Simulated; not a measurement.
# Co2O3H2, a composed functional: a self-consistent calculation at fixed positions

Program: an electronic-structure code (development build), plane waves with its own PAW datasets. The cell is a crystal's, with a point defect. It was generated, and needn't be a real material.

## Input

Lengths are in Å, energies in eV and positions fractional. Keys for the starting density, mixing and convergence are left out.

```yaml
crystal:
  lattice:
    - [1.400695, 2.434199, 0.002124]
    - [-1.40487, 2.436609, 0.009412]
    - [-0.022477, 0.02054, 8.61364]
  atoms:
    - { symbol: Co, position: [0.006404, 0.969636, 0.986954] }
    - { symbol: Co, position: [0.997647, 0.947853, 0.512862] }
    - { symbol: O, position: [0.298225, 0.357322, 0.100049] }
    - { symbol: O, position: [0.687981, 0.66913, 0.599733] }
    - { symbol: O, position: [0.367295, 0.30012, 0.404499] }
    - { symbol: H, position: [0.320605, 0.377175, 0.257299] }
    - { symbol: H, position: [0.681993, 0.647596, 0.753932] }
kpoints:
  mp_grid: { grid: [7, 7, 2], shift: [0.5, 0.5, 0.0] }
magnetization:
  spin_polarized: false
scf:
  occupations: { method: gaussian, width: 0.0293 }
  lower_state_search: "off"
hamiltonian:
  pseudopotentials: { kind: paw }
  xc: { exchange: { rpbe: 0.62, rpw86: 0.38 }, correlation: lda }
basis:
  ecutwfc: 420
```

## Result

- Free energy: -12100.3528 eV per cell, -1728.6218 eV per atom (its zero depends on the PAW datasets)
- Energy extrapolated to zero smearing: -12100.3528 eV per cell
- Valence electrons: 54
- k-points at the start of the run: 50
- Spin: not polarised

Electrons near each atom are the smooth valence density's integral over a sphere (radii in Å: Co 1.39, O 0.95, H 0.66). The spheres may overlap, only waves up to 11 Å⁻¹ are summed, and the values aren't ionic charges.

| Atom | Electrons |
|---|---|
| Co 1 | 17.12 |
| Co 2 | 19.12 |
| O 3 | 5.77 |
| O 4 | 5.97 |
| O 5 | 5.87 |
| H 6 | 0.65 |
| H 7 | 0.56 |

Long-wave Fourier components of the smooth valence density, as its integral over the cell times exp(-iG·r), in electrons:

| h k l | d, Å | Re | Im |
|---|---|---|---|
| 0 0 1 | 8.614 | -4.75 | -0.62 |
| 0 0 2 | 4.307 | 32.0 | -4.80 |
| 0 0 3 | 2.871 | 0.94 | 1.66 |
| 1 1 0 | 2.435 | 14.8 | 8.86 |
| 0 1 0 | 2.433 | 15.5 | 2.53 |
| 1 0 0 | 2.429 | 16.7 | -3.15 |
| 1 1 1 | 2.346 | 7.81 | 2.58 |
| 0 1 1 | 2.345 | -5.72 | -0.73 |
| 1 1 -1 | 2.341 | -3.42 | -2.41 |
| 1 0 -1 | 2.339 | 8.55 | -6.82 |
| 0 1 -1 | 2.337 | 7.55 | -6.03 |
| 1 0 1 | 2.337 | -4.06 | -0.89 |
| 0 0 4 | 2.153 | 12.0 | -1.79 |
| 0 1 2 | 2.124 | 21.6 | 6.58 |

This state isn't known to be the ground state.
